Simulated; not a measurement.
# ScBr4O4N2, PBE: a self-consistent calculation at fixed positions

Program: an electronic-structure code (development build), plane waves with its own PAW datasets. The cell is a known structure type with other elements put in, at an estimated volume. It was generated, and needn't be a real material.

## Input

Lengths are in Å, energies in eV and positions fractional. Keys for the starting density, mixing and convergence are left out.

```yaml
crystal:
  lattice:
    - [6.781126, 0.0, 0.0]
    - [-3.044147, 6.109347, 0.0]
    - [-0.67457, -1.542171, 7.498073]
  atoms:
    - { symbol: Sc, position: [0.0, 0.5, 0.0] }
    - { symbol: Br, position: [0.39814, 0.68329, 0.85688] }
    - { symbol: Br, position: [0.60186, 0.31671, 0.14312] }
    - { symbol: Br, position: [0.23119, 0.73768, 0.34545] }
    - { symbol: Br, position: [0.76881, 0.26232, 0.65455] }
    - { symbol: O, position: [0.9535, 0.7287, 0.9661] }
    - { symbol: O, position: [0.0465, 0.2713, 0.0339] }
    - { symbol: O, position: [0.2349, 0.2661, 0.4337] }
    - { symbol: O, position: [0.7651, 0.7339, 0.5663] }
    - { symbol: "N", position: [0.2121, 0.0633, 0.7371] }
    - { symbol: "N", position: [0.7879, 0.9367, 0.2629] }
kpoints:
  mp_grid: { grid: [3, 3, 3], shift: [0.0, 0.0, 0.5] }
magnetization:
  spin_polarized: false
scf:
  occupations: { method: fermi_dirac, width: 0.0437 }
  lower_state_search: "off"
hamiltonian:
  pseudopotentials: { kind: paw }
  xc: pbe
basis:
  ecutwfc: 420
```

## Result

- Free energy: -16275.6203 eV per cell, -1479.6018 eV per atom (its zero depends on the PAW datasets)
- Energy extrapolated to zero smearing: -16275.5206 eV per cell
- Valence electrons: 73
- k-points at the start of the run: 14
- Spin: not polarised

Electrons near each atom are the smooth valence density's integral over a sphere (radii in Å: Sc 1.40, Br 1.40, O 0.95, N 1.02). The spheres may overlap, only waves up to 11 Å⁻¹ are summed, and the values aren't ionic charges.

| Atom | Electrons |
|---|---|
| Sc 1 | 10.62 |
| Br 2 | 5.77 |
| Br 3 | 5.77 |
| Br 4 | 5.76 |
| Br 5 | 5.76 |
| O 6 | 5.41 |
| O 7 | 5.41 |
| O 8 | 5.04 |
| O 9 | 5.04 |
| N 10 | 3.88 |
| N 11 | 3.88 |

Long-wave Fourier components of the smooth valence density, as its integral over the cell times exp(-iG·r), in electrons:

| h k l | d, Å | Re | Im |
|---|---|---|---|
| 0 0 1 | 7.498 | 10.4 | 0.00 |
| 0 1 0 | 5.984 | -8.99 | 0.00 |
| 1 0 0 | 5.981 | 15.4 | 0.00 |
| 1 -1 0 | 5.782 | -4.48 | 0.00 |
| 0 1 -1 | 5.218 | -9.54 | 0.00 |
| 1 0 -1 | 5.119 | 12.5 | 0.00 |
| 1 -1 1 | 4.648 | -10.4 | 0.00 |
| 1 -1 -1 | 4.513 | -14.2 | 0.00 |
| 1 0 1 | 4.331 | 11.3 | 0.00 |
| 0 1 1 | 4.276 | -13.1 | 0.00 |
| 0 0 2 | 3.749 | 11.2 | 0.00 |
| 0 1 -2 | 3.511 | -3.90 | 0.00 |
| 1 1 0 | 3.495 | -8.35 | 0.00 |
| 1 1 -1 | 3.469 | -11.0 | 0.00 |

This state isn't known to be the ground state.
